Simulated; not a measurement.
# Fe4As2N4Ce2Sr2, r2SCAN: a self-consistent calculation at fixed positions

Program: an electronic-structure code (development build), plane waves with its own PAW datasets. The cell is a stack of two films. It was generated, and needn't be a real material.

## Input

Lengths are in Å, energies in eV and positions fractional. Keys for the starting density, mixing and convergence are left out.

```yaml
crystal:
  lattice:
    - [3.563447, 0.017296, 0.08264]
    - [0.031674, 6.725946, 0.079116]
    - [0.223076, 0.116615, 9.712211]
  atoms:
    - { symbol: Fe, position: [0.943342, 0.441781, 0.234223] }
    - { symbol: Fe, position: [0.438853, 0.480567, 0.076605] }
    - { symbol: Fe, position: [0.899494, 0.13886, 0.092243] }
    - { symbol: Fe, position: [0.447771, 0.794026, 0.261409] }
    - { symbol: As, position: [0.881078, 0.747695, 0.086211] }
    - { symbol: As, position: [0.442295, 0.21893, 0.237128] }
    - { symbol: "N", position: [0.572384, 0.71581, 0.521723] }
    - { symbol: "N", position: [0.043895, 0.452887, 0.793813] }
    - { symbol: "N", position: [0.54407, 0.261855, 0.559478] }
    - { symbol: "N", position: [0.088845, 0.018307, 0.852182] }
    - { symbol: Ce, position: [0.055812, 0.482776, 0.529474] }
    - { symbol: Ce, position: [0.577175, 0.215292, 0.833985] }
    - { symbol: Sr, position: [0.067129, 0.987586, 0.538677] }
    - { symbol: Sr, position: [0.510318, 0.738768, 0.813366] }
kpoints:
  mp_grid: { grid: [5, 3, 2], shift: [0.0, 0.0, 0.5] }
magnetization:
  spin_polarized: false
scf:
  occupations: { method: methfessel_paxton, width: 0.0193 }
  lower_state_search: standard
hamiltonian:
  pseudopotentials: { kind: paw }
  xc: r2scan
basis:
  ecutwfc: 500
```

## Result

- Free energy: -49501.9412 eV per cell, -3535.8529 eV per atom (its zero depends on the PAW datasets)
- Energy extrapolated to zero smearing: -49501.9411 eV per cell
- Valence electrons: 158
- k-points at the start of the run: 15
- Spin: not polarised

Electrons near each atom are the smooth valence density's integral over a sphere (radii in Å: Fe 1.40, As 1.40, N 1.02, Ce 1.40, Sr 1.40). The spheres may overlap, only waves up to 11 Å⁻¹ are summed, and the values aren't ionic charges.

| Atom | Electrons |
|---|---|
| Fe 1 | 16.05 |
| Fe 2 | 15.88 |
| Fe 3 | 15.76 |
| Fe 4 | 15.35 |
| As 5 | 14.31 |
| As 6 | 14.57 |
| N 7 | 4.77 |
| N 8 | 4.73 |
| N 9 | 4.80 |
| N 10 | 4.87 |
| Ce 11 | 9.50 |
| Ce 12 | 9.60 |
| Sr 13 | 8.18 |
| Sr 14 | 8.21 |

Long-wave Fourier components of the smooth valence density, as its integral over the cell times exp(-iG·r), in electrons:

| h k l | d, Å | Re | Im |
|---|---|---|---|
| 0 0 1 | 9.702 | 24.8 | -35.0 |
| 0 1 0 | 6.724 | -13.7 | -7.66 |
| 0 1 1 | 5.588 | -2.65 | 5.12 |
| 0 1 -1 | 5.467 | -0.72 | -12.9 |
| 0 0 2 | 4.851 | -13.1 | -29.9 |
| 0 1 2 | 3.979 | -2.03 | 13.4 |
| 0 1 -2 | 3.891 | 6.25 | -3.67 |
| 1 0 0 | 3.561 | -4.28 | 5.19 |
| 1 0 1 | 3.393 | 4.26 | 13.3 |
| 0 2 0 | 3.362 | -12.5 | 0.23 |
| 1 0 -1 | 3.294 | -0.62 | 6.34 |
| 0 0 3 | 3.234 | -34.4 | 7.21 |
| 0 2 1 | 3.200 | 1.81 | 0.18 |
| 1 1 0 | 3.158 | 1.56 | -3.44 |

This state isn't known to be the ground state.
